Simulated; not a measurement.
# Tb2Mn4, r2SCANh: a self-consistent calculation at fixed positions

Program: an electronic-structure code (development build), plane waves with its own PAW datasets. The cell matches entry 1539369 of the Crystallography Open Database, at 1.003 times its volume per atom.

## Input

Lengths are in Å, energies in eV and positions fractional. Keys for the starting density, mixing and convergence are left out.

```yaml
crystal:
  lattice:
    - [0.0, 3.828834, 3.828834]
    - [3.828834, 0.0, 3.828834]
    - [3.828834, 3.828834, 0.0]
  atoms:
    - { symbol: Tb, position: [0.0, 0.0, 0.0] }
    - { symbol: Tb, position: [0.25, 0.25, 0.25] }
    - { symbol: Mn, position: [0.625, 0.625, 0.625] }
    - { symbol: Mn, position: [0.125, 0.625, 0.625] }
    - { symbol: Mn, position: [0.625, 0.625, 0.125] }
    - { symbol: Mn, position: [0.625, 0.125, 0.625] }
kpoints:
  mp_grid: { grid: [2, 2, 2], shift: [0, 0, 0] }
magnetization:
  spin_polarized: false
scf:
  occupations: { method: fermi_dirac }
hamiltonian:
  pseudopotentials: { kind: paw }
  xc: r2scanh
basis:
  ecutwfc: 500
```

## Result

The hybrid ran on the mesh above. Its free energy and density were then corrected to a 4×4×4 mesh, by adding the change that an r2SCAN run showed between the two meshes.

- Free energy: -35503.8128 eV per cell, -5917.3021 eV per atom (its zero depends on the PAW datasets)
- Valence electrons: 98
- Spin: not polarised

Electrons near each atom are the smooth valence density's integral over a sphere (radii in Å: Tb 1.40, Mn 1.40). The spheres may overlap, only waves up to 11 Å⁻¹ are summed, and the values aren't ionic charges.

| Atom | Electrons |
|---|---|
| Tb 1 | 16.76 |
| Tb 2 | 16.76 |
| Mn 3 | 14.38 |
| Mn 4 | 14.38 |
| Mn 5 | 14.38 |
| Mn 6 | 14.38 |

Long-wave Fourier components of the smooth valence density, as the integral over the cell of the density times exp(-iG·r), in electrons:

| h k l | d, Å | Re | Im |
|---|---|---|---|
| 0 0 1 | 4.421 | -3.12 | 3.12 |
| 0 1 0 | 4.421 | -3.12 | 3.12 |
| 1 0 0 | 4.421 | -3.12 | 3.12 |
| 1 1 1 | 4.421 | -3.12 | -3.12 |
| 0 1 -1 | 2.707 | 21.1 | 0.00 |
| 1 0 -1 | 2.707 | 21.0 | 0.00 |
| 1 1 2 | 2.707 | 21.0 | 0.00 |
| 1 2 1 | 2.707 | 21.0 | 0.00 |
| 1 -1 0 | 2.707 | 21.0 | 0.00 |
| 2 1 1 | 2.707 | 21.1 | 0.00 |
| 0 1 2 | 2.309 | 21.1 | 21.1 |
| 0 2 1 | 2.309 | 21.1 | 21.1 |
| 1 0 2 | 2.309 | 21.1 | 21.1 |
| 1 1 -1 | 2.309 | 21.1 | -21.1 |

This state isn't known to be the ground state. Spin polarisation was switched off, and a magnetic state may lie much lower.
